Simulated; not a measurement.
# Ge4La4, a composed functional: a self-consistent calculation at fixed positions

Program: an electronic-structure code (development build), plane waves with its own PAW datasets. The cell is strained, with displaced atoms. It was generated, and needn't be a real material.

## Input

Lengths are in Å, energies in eV and positions fractional. Keys for the starting density, mixing and convergence are left out.

```yaml
crystal:
  lattice:
    - [4.532589, 0.008953, 0.005106]
    - [2.252778, -6.843274, -0.0819]
    - [-0.007555, -0.08276, -6.660281]
  atoms:
    - { symbol: Ge, position: [0.369448, 0.190118, 0.440454] }
    - { symbol: Ge, position: [0.582984, 0.796776, 0.962507] }
    - { symbol: Ge, position: [0.605876, 0.818977, 0.541523] }
    - { symbol: Ge, position: [0.417754, 0.189139, 0.041965] }
    - { symbol: La, position: [0.031267, 0.907099, 0.212478] }
    - { symbol: La, position: [0.940399, 0.094388, 0.761333] }
    - { symbol: La, position: [0.200599, 0.566162, 0.758418] }
    - { symbol: La, position: [0.826179, 0.4321, 0.279834] }
kpoints:
  mp_grid: { grid: [4, 3, 3], shift: [0.0, 0.5, 0.0] }
magnetization:
  spin_polarized: false
scf:
  occupations: { method: fermi_dirac }
  lower_state_search: "off"
hamiltonian:
  pseudopotentials: { kind: paw }
  xc: { exchange: { rpw86: 0.88, b88: 0.12 }, correlation: vwn5 }
basis:
  ecutwfc: 420
```

## Result

- Free energy: -42917.5707 eV per cell, -5364.6963 eV per atom (its zero depends on the PAW datasets)
- Energy extrapolated to zero smearing: -42917.4723 eV per cell
- Valence electrons: 100
- k-points at the start of the run: 19
- Spin: not polarised

Electrons near each atom are the smooth valence density's integral over a sphere (radii in Å: Ge 1.40, La 1.40). The spheres may overlap, only waves up to 11 Å⁻¹ are summed, and the values aren't ionic charges.

| Atom | Electrons |
|---|---|
| Ge 1 | 13.18 |
| Ge 2 | 13.13 |
| Ge 3 | 13.07 |
| Ge 4 | 13.14 |
| La 5 | 8.38 |
| La 6 | 8.36 |
| La 7 | 8.31 |
| La 8 | 8.33 |

Long-wave Fourier components of the smooth valence density, as its integral over the cell times exp(-iG·r), in electrons:

| h k l | d, Å | Re | Im |
|---|---|---|---|
| 0 1 0 | 6.846 | 17.3 | -0.05 |
| 0 0 1 | 6.659 | 2.04 | -1.38 |
| 0 1 1 | 4.833 | -9.03 | 0.95 |
| 0 1 -1 | 4.715 | 11.8 | 2.30 |
| 1 0 0 | 4.308 | -19.6 | -0.56 |
| 1 1 0 | 4.298 | -25.7 | -0.76 |
| 1 0 -1 | 3.633 | -1.44 | -0.11 |
| 1 1 1 | 3.620 | 3.15 | 4.83 |
| 1 1 -1 | 3.602 | 5.70 | -0.72 |
| 1 0 1 | 3.601 | -2.38 | -0.43 |
| 0 2 0 | 3.423 | -20.7 | -0.55 |
| 0 0 2 | 3.329 | 16.9 | 2.14 |
| 1 -1 0 | 3.222 | 9.78 | 1.70 |
| 1 2 0 | 3.210 | 9.65 | 1.46 |

This state isn't known to be the ground state.
